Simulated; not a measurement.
# CeO6C3H3Cu5Tb, PBE: a self-consistent calculation at fixed positions

Program: an electronic-structure code (development build), plane waves with its own PAW datasets. The cell is a stack of two films. It was generated, and needn't be a real material.

## Input

Lengths are in Å, energies in eV and positions fractional. Keys for the starting density, mixing and convergence are left out.

```yaml
crystal:
  lattice:
    - [4.11682, 0.031751, -0.021387]
    - [0.732044, 5.61138, 0.016839]
    - [-0.054707, 0.038247, 10.489763]
  atoms:
    - { symbol: Ce, position: [0.35054, 0.431167, 0.493571] }
    - { symbol: O, position: [0.826961, 0.562134, 0.348609] }
    - { symbol: O, position: [0.31439, 0.065304, 0.070575] }
    - { symbol: O, position: [0.959572, 0.179173, 0.485237] }
    - { symbol: O, position: [0.94481, 0.749168, 0.153259] }
    - { symbol: O, position: [0.437177, 0.226568, 0.254767] }
    - { symbol: O, position: [0.248747, 0.850605, 0.492746] }
    - { symbol: C, position: [0.738961, 0.679165, 0.229811] }
    - { symbol: C, position: [0.261291, 0.169258, 0.183195] }
    - { symbol: C, position: [0.974322, 0.972615, 0.486178] }
    - { symbol: H, position: [0.493573, 0.689309, 0.201571] }
    - { symbol: H, position: [0.999784, 0.212523, 0.220512] }
    - { symbol: H, position: [0.747013, 0.922737, 0.493349] }
    - { symbol: Cu, position: [0.596363, 0.10361, 0.909764] }
    - { symbol: Cu, position: [0.576677, 0.352728, 0.720556] }
    - { symbol: Cu, position: [0.575258, 0.857174, 0.725185] }
    - { symbol: Tb, position: [0.082858, 0.605675, 0.909035] }
    - { symbol: Cu, position: [0.079666, 0.114816, 0.787917] }
    - { symbol: Cu, position: [0.078708, 0.589335, 0.66429] }
kpoints:
  mp_grid: { grid: [5, 3, 2], shift: [0.5, 0.0, 0.5] }
magnetization:
  spin_polarized: false
scf:
  occupations: { method: fermi_dirac }
  lower_state_search: "off"
hamiltonian:
  pseudopotentials: { kind: paw }
  xc: pbe
basis:
  ecutwfc: 420
```

## Result

- Free energy: -53840.7036 eV per cell, -2833.7212 eV per atom (its zero depends on the PAW datasets)
- Energy extrapolated to zero smearing: -53840.1230 eV per cell
- Valence electrons: 177
- k-points at the start of the run: 15
- Spin: not polarised

Electrons near each atom are the smooth valence density's integral over a sphere (radii in Å: Ce 1.40, O 0.95, C 1.06, H 0.66, Cu 1.40, Tb 1.40). The spheres may overlap, only waves up to 11 Å⁻¹ are summed, and the values aren't ionic charges.

| Atom | Electrons |
|---|---|
| Ce 1 | 9.56 |
| O 2 | 5.74 |
| O 3 | 5.85 |
| O 4 | 6.19 |
| O 5 | 5.88 |
| O 6 | 6.19 |
| O 7 | 6.02 |
| C 8 | 4.99 |
| C 9 | 5.97 |
| C 10 | 6.22 |
| H 11 | 0.94 |
| H 12 | 0.83 |
| H 13 | 0.99 |
| Cu 14 | 18.56 |
| Cu 15 | 18.72 |
| Cu 16 | 18.48 |
| Tb 17 | 16.87 |
| Cu 18 | 18.59 |
| Cu 19 | 19.00 |

Long-wave Fourier components of the smooth valence density, as its integral over the cell times exp(-iG·r), in electrons:

| h k l | d, Å | Re | Im |
|---|---|---|---|
| 0 0 1 | 10.489 | -0.38 | 61.5 |
| 0 1 0 | 5.606 | 2.53 | -6.53 |
| 0 0 2 | 5.245 | -31.8 | 5.98 |
| 0 1 1 | 4.959 | 21.5 | -3.34 |
| 0 1 -1 | 4.929 | 14.4 | -7.33 |
| 1 0 0 | 4.078 | 2.35 | -6.85 |
| 0 1 2 | 3.844 | 16.6 | 15.0 |
| 0 1 -2 | 3.816 | -11.1 | -8.59 |
| 1 0 -1 | 3.815 | -3.70 | 6.33 |
| 1 0 1 | 3.786 | -4.95 | -0.66 |
| 1 1 0 | 3.536 | -17.3 | 25.3 |
| 0 0 3 | 3.496 | -4.54 | -11.7 |
| 1 1 -1 | 3.356 | -4.33 | 7.17 |
| 1 1 1 | 3.346 | -27.5 | 15.9 |

This state isn't known to be the ground state.
